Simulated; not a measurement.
# CB2TbNi2, PBE: a self-consistent calculation at fixed positions

Program: an electronic-structure code (development build), plane waves with its own PAW datasets. The cell is strained, with displaced atoms. It was generated, and needn't be a real material.

## Input

Lengths are in Å, energies in eV and positions fractional. Keys for the starting density, mixing and convergence are left out.

```yaml
crystal:
  lattice:
    - [-0.029208, 3.413795, -0.037589]
    - [3.431196, -0.029208, 0.001662]
    - [1.698547, 1.747648, -5.263846]
  atoms:
    - { symbol: C, position: [0.008691, 0.015223, 0.997428] }
    - { symbol: B, position: [0.133246, 0.13767, 0.715092] }
    - { symbol: B, position: [0.861576, 0.854611, 0.282929] }
    - { symbol: Tb, position: [0.527006, 0.514075, 0.00323] }
    - { symbol: Ni, position: [0.746443, 0.26033, 0.49891] }
    - { symbol: Ni, position: [0.235578, 0.73551, 0.497711] }
kpoints:
  mp_grid: { grid: [6, 6, 4], shift: [0.0, 0.0, 0.5] }
magnetization:
  spin_polarized: false
scf:
  occupations: { method: fermi_dirac }
  lower_state_search: "off"
hamiltonian:
  pseudopotentials: { kind: paw }
  xc: pbe
basis:
  ecutwfc: 420
```

## Result

- Free energy: -22183.6045 eV per cell, -3697.2674 eV per atom (its zero depends on the PAW datasets)
- Energy extrapolated to zero smearing: -22183.2272 eV per cell
- Valence electrons: 65
- k-points at the start of the run: 72
- Spin: not polarised

Electrons near each atom are the smooth valence density's integral over a sphere (radii in Å: C 1.06, B 1.15, Tb 1.40, Ni 1.38). The spheres may overlap, only waves up to 11 Å⁻¹ are summed, and the values aren't ionic charges.

| Atom | Electrons |
|---|---|
| C 1 | 4.32 |
| B 2 | 3.49 |
| B 3 | 3.48 |
| Tb 4 | 17.14 |
| Ni 5 | 18.35 |
| Ni 6 | 18.35 |

Long-wave Fourier components of the smooth valence density, as its integral over the cell times exp(-iG·r), in electrons:

| h k l | d, Å | Re | Im |
|---|---|---|---|
| 0 0 1 | 5.245 | -14.4 | -0.62 |
| 1 0 1 | 3.266 | -8.75 | 2.23 |
| 0 1 0 | 3.261 | -9.96 | 0.87 |
| 0 1 1 | 3.260 | -5.41 | 1.26 |
| 1 0 0 | 3.225 | -6.52 | 2.04 |
| 0 0 2 | 2.623 | 35.8 | 0.16 |
| 1 0 2 | 2.469 | -8.40 | 2.04 |
| 0 1 -1 | 2.450 | -7.70 | 0.41 |
| 0 1 2 | 2.448 | -11.5 | 0.99 |
| 1 -1 0 | 2.441 | -10.7 | -1.78 |
| 1 0 -1 | 2.416 | -9.96 | 1.24 |
| 1 1 1 | 2.399 | -10.9 | -4.67 |
| 1 -1 1 | 2.226 | 32.6 | 0.45 |
| 1 -1 -1 | 2.199 | 32.4 | 0.26 |

This state isn't known to be the ground state.
